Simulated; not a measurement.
# Bi4Pr2Au2, PBE: a self-consistent calculation at fixed positions

Program: an electronic-structure code (development build), plane waves with its own PAW datasets. The cell is disordered. It was generated, and needn't be a real material.

## Input

Lengths are in Å, energies in eV and positions fractional. Keys for the starting density, mixing and convergence are left out.

```yaml
crystal:
  lattice:
    - [6.607136, 0.580535, -0.210861]
    - [0.223304, 6.223017, -0.954986]
    - [-2.020542, 0.04809, 5.710829]
  atoms:
    - { symbol: Bi, position: [0.042193, 0.017013, 0.500451] }
    - { symbol: Bi, position: [0.372197, 0.3272, 0.596531] }
    - { symbol: Pr, position: [0.886835, 0.530027, 0.580316] }
    - { symbol: Pr, position: [0.356378, 0.523305, 0.120978] }
    - { symbol: Bi, position: [0.541149, 0.003489, 0.2507] }
    - { symbol: Bi, position: [0.8878, 0.236563, 0.036007] }
    - { symbol: Au, position: [0.875113, 0.69979, 0.102479] }
    - { symbol: Au, position: [0.589556, 0.922498, 0.733051] }
kpoints:
  mp_grid: { grid: [3, 3, 3], shift: [0.0, 0.5, 0.0] }
magnetization:
  spin_polarized: false
scf:
  occupations: { method: methfessel_paxton, width: 0.0516 }
  lower_state_search: "off"
hamiltonian:
  pseudopotentials: { kind: paw }
  xc: pbe
basis:
  ecutwfc: 420
```

## Result

- Free energy: -89753.8058 eV per cell, -11219.2257 eV per atom (its zero depends on the PAW datasets)
- Energy extrapolated to zero smearing: -89753.8050 eV per cell
- Valence electrons: 124
- k-points at the start of the run: 14
- Spin: not polarised

Electrons near each atom are the smooth valence density's integral over a sphere (radii in Å: Bi 1.40, Pr 1.40, Au 1.40). The spheres may overlap, only waves up to 11 Å⁻¹ are summed, and the values aren't ionic charges.

| Atom | Electrons |
|---|---|
| Bi 1 | 12.88 |
| Bi 2 | 12.97 |
| Pr 3 | 10.41 |
| Pr 4 | 10.40 |
| Bi 5 | 12.87 |
| Bi 6 | 12.83 |
| Au 7 | 17.88 |
| Au 8 | 17.84 |

Long-wave Fourier components of the smooth valence density, as its integral over the cell times exp(-iG·r), in electrons:

| h k l | d, Å | Re | Im |
|---|---|---|---|
| 0 1 0 | 6.212 | 9.63 | 1.95 |
| 1 0 0 | 6.168 | -0.07 | 18.5 |
| 0 0 1 | 5.615 | -0.48 | -3.45 |
| 1 0 -1 | 5.141 | 4.39 | 23.0 |
| 1 1 0 | 4.562 | -26.0 | 11.5 |
| 0 1 -1 | 4.412 | -14.1 | 4.81 |
| 1 1 -1 | 4.331 | -2.53 | 8.90 |
| 1 -1 0 | 4.212 | 2.49 | 6.79 |
| 0 1 1 | 3.956 | -4.97 | 12.2 |
| 1 -1 -1 | 3.672 | -3.46 | 8.70 |
| 1 0 1 | 3.576 | 4.68 | 5.06 |
| 2 0 -1 | 3.219 | -20.8 | 16.7 |
| 1 -1 1 | 3.131 | -15.5 | 8.16 |
| 0 2 0 | 3.106 | 11.6 | 2.39 |

This state isn't known to be the ground state.
